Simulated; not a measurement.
# Be4, PBE: a self-consistent calculation at fixed positions

Program: an electronic-structure code (development build), plane waves with its own PAW datasets. The cell is a slab in vacuum. It was generated, and needn't be a real material.

## Input

Lengths are in Å, energies in eV and positions fractional. Keys for the starting density, mixing and convergence are left out.

```yaml
crystal:
  lattice:
    - [2.323163, 0.0, 0.0]
    - [1.154308, -2.019849, 0.0]
    - [0.0, 0.0, 17.250051]
  atoms:
    - { symbol: Be, position: [0.405293, 0.257484, 0.15225] }
    - { symbol: Be, position: [0.259811, 0.440399, 0.374999] }
    - { symbol: Be, position: [0.638381, 0.731641, 0.049761] }
    - { symbol: Be, position: [0.569764, 0.656789, 0.27699] }
kpoints:
  mp_grid: { grid: [9, 9, 1], shift: [0.5, 0.0, 0.0] }
magnetization:
  spin_polarized: false
scf:
  occupations: { method: fermi_dirac }
  lower_state_search: "off"
hamiltonian:
  pseudopotentials: { kind: paw }
  xc: pbe
basis:
  ecutwfc: 420
```

## Result

- Free energy: -369.5194 eV per cell, -92.3799 eV per atom (its zero depends on the PAW datasets)
- Energy extrapolated to zero smearing: -369.4996 eV per cell
- Valence electrons: 8
- k-points at the start of the run: 41
- Spin: not polarised

Electrons near each atom are the smooth valence density's integral over a sphere (radii in Å: Be 1.31). The spheres may overlap, only waves up to 11 Å⁻¹ are summed, and the values aren't ionic charges.

| Atom | Electrons |
|---|---|
| Be 1 | 2.10 |
| Be 2 | 2.03 |
| Be 3 | 1.97 |
| Be 4 | 2.15 |

Long-wave Fourier components of the smooth valence density, as its integral over the cell times exp(-iG·r), in electrons:

| h k l | d, Å | Re | Im |
|---|---|---|---|
| 0 0 1 | 17.250 | 1.26 | -5.43 |
| 0 0 2 | 8.625 | -0.81 | -0.34 |
| 0 0 3 | 5.750 | 1.19 | -1.31 |
| 0 0 4 | 4.312 | -0.82 | -1.14 |
| 0 0 5 | 3.450 | -0.10 | 0.10 |
| 0 0 6 | 2.875 | 0.03 | -0.29 |
| 0 0 7 | 2.464 | 0.05 | -0.07 |
| 0 0 8 | 2.156 | 0.06 | -0.29 |
| 0 1 0 | 2.020 | -0.07 | 0.00 |
| 1 0 0 | 2.017 | -0.13 | -0.02 |
| 1 1 0 | 2.011 | -0.04 | -0.01 |
| 0 1 1 | 2.006 | 0.03 | 0.01 |
| 0 1 -1 | 2.006 | -0.01 | -0.13 |
| 1 0 1 | 2.003 | -0.02 | 0.06 |

This state isn't known to be the ground state.
